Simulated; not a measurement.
# Zn6Ru2, PBE: a self-consistent calculation at fixed positions

Program: an electronic-structure code (development build), plane waves with its own PAW datasets. The cell is a known structure type with other elements put in, at an estimated volume. It was generated, and needn't be a real material.

## Input

Lengths are in Å, energies in eV and positions fractional. Keys for the starting density, mixing and convergence are left out.

```yaml
crystal:
  lattice:
    - [5.260611, 0.0, 0.0]
    - [-2.630306, 4.555827, 0.0]
    - [0.0, 0.0, 4.855222]
  atoms:
    - { symbol: Zn, position: [0.31, 0.0, 0.25] }
    - { symbol: Zn, position: [0.31, 0.31, 0.75] }
    - { symbol: Zn, position: [0.0, 0.31, 0.25] }
    - { symbol: Zn, position: [0.69, 0.0, 0.75] }
    - { symbol: Zn, position: [0.69, 0.69, 0.25] }
    - { symbol: Zn, position: [0.0, 0.69, 0.75] }
    - { symbol: Ru, position: [0.0, 0.0, 0.0] }
    - { symbol: Ru, position: [0.0, 0.0, 0.5] }
kpoints:
  mp_grid: { grid: [4, 4, 4], shift: [0.0, 0.0, 0.5] }
magnetization:
  spin_polarized: false
scf:
  occupations: { method: gaussian, width: 0.0839 }
  lower_state_search: "off"
hamiltonian:
  pseudopotentials: { kind: paw }
  xc: pbe
basis:
  ecutwfc: 420
```

## Result

- Free energy: -31649.5115 eV per cell, -3956.1889 eV per atom (its zero depends on the PAW datasets)
- Energy extrapolated to zero smearing: -31649.5005 eV per cell
- Valence electrons: 104
- k-points at the start of the run: 8
- Spin: not polarised

Electrons near each atom are the smooth valence density's integral over a sphere (radii in Å: Zn 1.40, Ru 1.40). The spheres may overlap, only waves up to 11 Å⁻¹ are summed, and the values aren't ionic charges.

| Atom | Electrons |
|---|---|
| Zn 1 | 12.52 |
| Zn 2 | 12.52 |
| Zn 3 | 12.52 |
| Zn 4 | 12.52 |
| Zn 5 | 12.52 |
| Zn 6 | 12.52 |
| Ru 7 | 17.54 |
| Ru 8 | 17.54 |

Long-wave Fourier components of the smooth valence density, as the integral over the cell of the density times exp(-iG·r), in electrons:

| h k l | d, Å | Re | Im |
|---|---|---|---|
| 0 1 0 | 4.556 | 31.0 | 0.00 |
| 1 0 0 | 4.556 | 31.0 | 0.00 |
| 1 -1 0 | 4.556 | 31.0 | 0.00 |
| 1 1 0 | 2.630 | -5.73 | 0.00 |
| 2 -1 0 | 2.630 | -5.73 | 0.00 |
| 1 -2 0 | 2.630 | -5.73 | 0.00 |
| 0 0 2 | 2.428 | -28.5 | 0.00 |
| 1 1 1 | 2.313 | -36.1 | 0.00 |
| 1 1 -1 | 2.313 | 36.1 | 0.00 |
| 1 -2 1 | 2.313 | -36.1 | 0.00 |
| 1 -2 -1 | 2.313 | 36.1 | 0.00 |
| 2 -1 1 | 2.313 | 36.1 | 0.00 |
| 2 -1 -1 | 2.313 | -36.1 | 0.00 |
| 0 2 0 | 2.278 | 7.59 | 0.00 |

This state isn't known to be the ground state.
